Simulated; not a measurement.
# Pd4Lu4Pb2, PBE: a self-consistent calculation at fixed positions

Program: an electronic-structure code (development build), plane waves with its own PAW datasets. The cell is strained, with displaced atoms. It was generated, and needn't be a real material.

## Input

Lengths are in Å, energies in eV and positions fractional. Keys for the starting density, mixing and convergence are left out.

```yaml
crystal:
  lattice:
    - [7.535829, -0.05952, -0.021239]
    - [-0.05952, 7.799104, 0.035699]
    - [-0.009828, 0.016519, 3.402239]
  atoms:
    - { symbol: Pd, position: [0.39821, 0.868309, 0.977414] }
    - { symbol: Pd, position: [0.126488, 0.362798, 0.02979] }
    - { symbol: Pd, position: [0.6219, 0.164045, 0.922515] }
    - { symbol: Pd, position: [0.855225, 0.620013, 0.962187] }
    - { symbol: Lu, position: [0.164133, 0.699029, 0.494134] }
    - { symbol: Lu, position: [0.313747, 0.168924, 0.467824] }
    - { symbol: Lu, position: [0.822197, 0.333495, 0.44328] }
    - { symbol: Lu, position: [0.663175, 0.825765, 0.496006] }
    - { symbol: Pb, position: [0.008545, 0.992069, 0.979737] }
    - { symbol: Pb, position: [0.481989, 0.524504, 0.017892] }
kpoints:
  mp_grid: { grid: [3, 3, 5], shift: [0.5, 0.5, 0.0] }
magnetization:
  spin_polarized: false
scf:
  occupations: { method: methfessel_paxton, width: 0.0164 }
  lower_state_search: "off"
hamiltonian:
  pseudopotentials: { kind: paw }
  xc: pbe
basis:
  ecutwfc: 420
```

## Result

- Free energy: -110639.9888 eV per cell, -11063.9989 eV per atom (its zero depends on the PAW datasets)
- Energy extrapolated to zero smearing: -110639.9888 eV per cell
- Valence electrons: 200
- k-points at the start of the run: 23
- Spin: not polarised

Electrons near each atom are the smooth valence density's integral over a sphere (radii in Å: Pd 1.40, Lu 1.40, Pb 1.40). The spheres may overlap, only waves up to 11 Å⁻¹ are summed, and the values aren't ionic charges.

| Atom | Electrons |
|---|---|
| Pd 1 | 17.59 |
| Pd 2 | 17.48 |
| Pd 3 | 17.48 |
| Pd 4 | 17.48 |
| Lu 5 | 22.98 |
| Lu 6 | 23.04 |
| Lu 7 | 23.09 |
| Lu 8 | 23.07 |
| Pb 9 | 12.20 |
| Pb 10 | 12.20 |

Long-wave Fourier components of the smooth valence density, as its integral over the cell times exp(-iG·r), in electrons:

| h k l | d, Å | Re | Im |
|---|---|---|---|
| 0 1 0 | 7.798 | 0.01 | 1.57 |
| 1 0 0 | 7.535 | -2.41 | 0.22 |
| 1 -1 0 | 5.461 | -23.9 | -4.26 |
| 1 1 0 | 5.377 | -23.6 | -9.74 |
| 0 2 0 | 3.899 | -37.6 | 4.11 |
| 2 0 0 | 3.768 | -24.4 | -5.00 |
| 1 -2 0 | 3.485 | 19.4 | -0.73 |
| 1 2 0 | 3.441 | -14.3 | 3.29 |
| 2 -1 0 | 3.413 | -11.8 | -12.2 |
| 0 0 1 | 3.402 | -6.16 | -2.69 |
| 2 1 0 | 3.372 | 19.3 | 2.22 |
| 0 1 1 | 3.129 | -12.7 | 3.92 |
| 0 1 -1 | 3.108 | 2.06 | -9.42 |
| 1 0 -1 | 3.107 | 2.59 | 5.69 |

This state isn't known to be the ground state.
